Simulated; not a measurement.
# F14Te2, a composed functional: a self-consistent calculation at fixed positions

Program: an electronic-structure code (development build), plane waves with its own PAW datasets. The cell is a known structure type with other elements put in, at an estimated volume. It was generated, and needn't be a real material.

## Input

Lengths are in Å, energies in eV and positions fractional. Keys for the starting density, mixing and convergence are left out.

```yaml
crystal:
  lattice:
    - [-8.436361, 0.0, 0.0]
    - [0.0, -4.280922, 2.963344]
    - [0.0, 4.280922, 2.963344]
  atoms:
    - { symbol: F, position: [0.93, 0.1645, 0.3373] }
    - { symbol: F, position: [0.07, 0.3373, 0.1645] }
    - { symbol: F, position: [0.57, 0.6645, 0.8373] }
    - { symbol: F, position: [0.43, 0.8373, 0.6645] }
    - { symbol: Te, position: [0.0, 0.0, 0.0] }
    - { symbol: Te, position: [0.5, 0.5, 0.5] }
    - { symbol: F, position: [0.1661, 0.9164, 0.1594] }
    - { symbol: F, position: [0.8339, 0.1594, 0.9164] }
    - { symbol: F, position: [0.3339, 0.4164, 0.6594] }
    - { symbol: F, position: [0.6661, 0.6594, 0.4164] }
    - { symbol: F, position: [0.0, 0.296, 0.296] }
    - { symbol: F, position: [0.5, 0.796, 0.796] }
    - { symbol: F, position: [0.8831, 0.9365, 0.2613] }
    - { symbol: F, position: [0.1169, 0.2613, 0.9365] }
    - { symbol: F, position: [0.6169, 0.4365, 0.7613] }
    - { symbol: F, position: [0.3831, 0.7613, 0.4365] }
kpoints:
  mp_grid: { grid: [2, 4, 4], shift: [0.5, 0.5, 0.5] }
magnetization:
  spin_polarized: false
scf:
  occupations: { method: fermi_dirac }
  lower_state_search: "off"
hamiltonian:
  pseudopotentials: { kind: paw }
  xc: { exchange: r2scan, correlation: pbe }
basis:
  ecutwfc: 500
```

## Result

- Free energy: -25151.4729 eV per cell, -1571.9671 eV per atom (its zero depends on the PAW datasets)
- Energy extrapolated to zero smearing: -25151.4007 eV per cell
- Valence electrons: 130
- k-points at the start of the run: 6
- Spin: not polarised

Electrons near each atom are the smooth valence density's integral over a sphere (radii in Å: F 0.96, Te 1.40). The spheres may overlap, only waves up to 11 Å⁻¹ are summed, and the values aren't ionic charges.

| Atom | Electrons |
|---|---|
| F 1 | 9.85 |
| F 2 | 9.85 |
| F 3 | 9.85 |
| F 4 | 9.85 |
| Te 5 | 17.83 |
| Te 6 | 17.83 |
| F 7 | 6.92 |
| F 8 | 6.92 |
| F 9 | 6.92 |
| F 10 | 6.92 |
| F 11 | 10.88 |
| F 12 | 10.88 |
| F 13 | 7.77 |
| F 14 | 7.77 |
| F 15 | 7.77 |
| F 16 | 7.77 |

Long-wave Fourier components of the smooth valence density, as its integral over the cell times exp(-iG·r), in electrons:

| h k l | d, Å | Re | Im |
|---|---|---|---|
| 0 1 -1 | 4.281 | 36.2 | 0.00 |
| 1 0 1 | 4.220 | 36.2 | -37.1 |
| 1 0 -1 | 4.220 | 36.2 | 37.1 |
| 1 1 0 | 4.220 | 36.2 | -37.1 |
| 1 -1 0 | 4.220 | 36.2 | 37.1 |
| 2 0 0 | 4.218 | 40.4 | 0.00 |
| 1 1 -1 | 3.817 | -2.09 | 0.00 |
| 1 -1 1 | 3.817 | 2.09 | 0.00 |
| 2 0 1 | 3.189 | 2.32 | -16.3 |
| 2 0 -1 | 3.189 | -2.32 | -16.3 |
| 2 1 0 | 3.189 | -2.32 | 16.3 |
| 2 -1 0 | 3.189 | 2.32 | 16.3 |
| 2 1 -1 | 3.005 | 34.1 | 0.00 |
| 2 -1 1 | 3.005 | 34.1 | 0.00 |

This state isn't known to be the ground state.
